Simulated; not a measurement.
# Y4Au4Mg2, PBE: a self-consistent calculation at fixed positions

Program: an electronic-structure code (development build), plane waves with its own PAW datasets. The cell is a known structure type with other elements put in, then strained and with its atoms displaced. It was generated, and needn't be a real material.

## Input

Lengths are in Å, energies in eV and positions fractional. Keys for the starting density, mixing and convergence are left out.

```yaml
crystal:
  lattice:
    - [7.863774, -0.007363, -0.008504]
    - [-0.007363, 7.812775, 0.063731]
    - [-0.004171, 0.031261, 3.883457]
  atoms:
    - { symbol: "Y", position: [0.16389, 0.673966, 0.511689] }
    - { symbol: "Y", position: [0.349827, 0.176867, 0.467221] }
    - { symbol: "Y", position: [0.839789, 0.348461, 0.53319] }
    - { symbol: "Y", position: [0.655133, 0.85802, 0.496392] }
    - { symbol: Au, position: [0.389044, 0.864242, 0.959462] }
    - { symbol: Au, position: [0.126419, 0.3712, 0.990717] }
    - { symbol: Au, position: [0.665185, 0.099244, 0.96415] }
    - { symbol: Au, position: [0.849914, 0.658615, 0.995894] }
    - { symbol: Mg, position: [0.98893, 0.981976, 0.049834] }
    - { symbol: Mg, position: [0.529314, 0.505986, 0.999617] }
kpoints:
  mp_grid: { grid: [3, 3, 5], shift: [0.0, 0.5, 0.0] }
magnetization:
  spin_polarized: false
scf:
  occupations: { method: fermi_dirac, width: 0.1076 }
  lower_state_search: "off"
hamiltonian:
  pseudopotentials: { kind: paw }
  xc: pbe
basis:
  ecutwfc: 420
```

## Result

- Free energy: -71846.2151 eV per cell, -7184.6215 eV per atom (its zero depends on the PAW datasets)
- Energy extrapolated to zero smearing: -71846.0506 eV per cell
- Valence electrons: 140
- k-points at the start of the run: 23
- Spin: not polarised

Electrons near each atom are the smooth valence density's integral over a sphere (radii in Å: Y 1.40, Au 1.40, Mg 1.40). The spheres may overlap, only waves up to 11 Å⁻¹ are summed, and the values aren't ionic charges.

| Atom | Electrons |
|---|---|
| Y 1 | 8.81 |
| Y 2 | 8.78 |
| Y 3 | 8.85 |
| Y 4 | 9.07 |
| Au 5 | 17.98 |
| Au 6 | 17.91 |
| Au 7 | 18.04 |
| Au 8 | 17.95 |
| Mg 9 | 8.94 |
| Mg 10 | 8.89 |

Long-wave Fourier components of the smooth valence density, as its integral over the cell times exp(-iG·r), in electrons:

| h k l | d, Å | Re | Im |
|---|---|---|---|
| 1 0 0 | 7.864 | -0.58 | 8.00 |
| 0 1 0 | 7.812 | 4.42 | 6.02 |
| 1 -1 0 | 5.547 | -17.8 | 8.24 |
| 1 1 0 | 5.537 | -23.5 | 1.71 |
| 2 0 0 | 3.932 | -4.62 | -0.67 |
| 0 2 0 | 3.906 | 0.01 | 5.22 |
| 0 0 1 | 3.883 | 44.4 | 5.91 |
| 2 -1 0 | 3.515 | 17.5 | 0.68 |
| 2 1 0 | 3.510 | -18.1 | 6.34 |
| 1 -2 0 | 3.501 | -24.8 | 5.26 |
| 0 1 1 | 3.500 | 1.30 | 4.77 |
| 1 2 0 | 3.496 | 15.8 | 6.73 |
| 1 0 -1 | 3.485 | 2.62 | 9.91 |
| 1 0 1 | 3.479 | -0.48 | 2.01 |

This state isn't known to be the ground state.
